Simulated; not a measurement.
# S4Sn2, r2SCAN: a self-consistent calculation at fixed positions

Program: an electronic-structure code (development build), plane waves with its own PAW datasets. The cell is a known structure type with other elements put in, then strained and with its atoms displaced. It was generated, and needn't be a real material.

## Input

Lengths are in Å, energies in eV and positions fractional. Keys for the starting density, mixing and convergence are left out.

```yaml
crystal:
  lattice:
    - [5.151436, 0.021514, -0.041827]
    - [-2.557086, 4.263023, -0.025299]
    - [-0.051239, -0.065369, 6.290305]
  atoms:
    - { symbol: S, position: [0.31058, 0.615644, 0.731462] }
    - { symbol: S, position: [0.649538, 0.331617, 0.250069] }
    - { symbol: Sn, position: [0.3226, 0.684454, 0.269318] }
    - { symbol: Sn, position: [0.699617, 0.337444, 0.732895] }
    - { symbol: S, position: [0.973277, 0.956873, 0.983561] }
    - { symbol: S, position: [0.986947, 0.987819, 0.532962] }
kpoints:
  mp_grid: { grid: [4, 4, 3], shift: [0.0, 0.0, 0.0] }
magnetization:
  spin_polarized: false
scf:
  occupations: { method: gaussian, width: 0.2489 }
  lower_state_search: "off"
hamiltonian:
  pseudopotentials: { kind: paw }
  xc: r2scan
basis:
  ecutwfc: 500
```

## Result

- Free energy: -15698.6176 eV per cell, -2616.4363 eV per atom (its zero depends on the PAW datasets)
- Energy extrapolated to zero smearing: -15698.5430 eV per cell
- Valence electrons: 52
- k-points at the start of the run: 26
- Spin: not polarised

Electrons near each atom are the smooth valence density's integral over a sphere (radii in Å: S 1.32, Sn 1.40). The spheres may overlap, only waves up to 11 Å⁻¹ are summed, and the values aren't ionic charges.

| Atom | Electrons |
|---|---|
| S 1 | 5.09 |
| S 2 | 5.08 |
| Sn 3 | 11.87 |
| Sn 4 | 11.90 |
| S 5 | 4.98 |
| S 6 | 5.01 |

Long-wave Fourier components of the smooth valence density, as the integral over the cell of the density times exp(-iG·r), in electrons:

| h k l | d, Å | Re | Im |
|---|---|---|---|
| 0 0 1 | 6.289 | -3.21 | 1.53 |
| 1 0 0 | 4.428 | -3.67 | 1.09 |
| 1 -1 0 | 4.395 | -8.36 | -0.30 |
| 0 1 0 | 4.273 | -6.53 | 1.15 |
| 1 0 -1 | 3.663 | 12.3 | -2.26 |
| 1 -1 -1 | 3.608 | -6.28 | -2.10 |
| 1 -1 1 | 3.598 | 9.38 | 0.43 |
| 1 0 1 | 3.579 | -10.2 | 3.63 |
| 0 1 -1 | 3.570 | -9.63 | 1.14 |
| 0 1 1 | 3.500 | 11.9 | -0.73 |
| 0 0 2 | 3.144 | -16.4 | -0.97 |
| 1 0 -2 | 2.594 | 8.08 | 0.74 |
| 2 -1 0 | 2.575 | 20.5 | -0.34 |
| 1 -1 -2 | 2.561 | 15.7 | 0.16 |

This state isn't known to be the ground state.
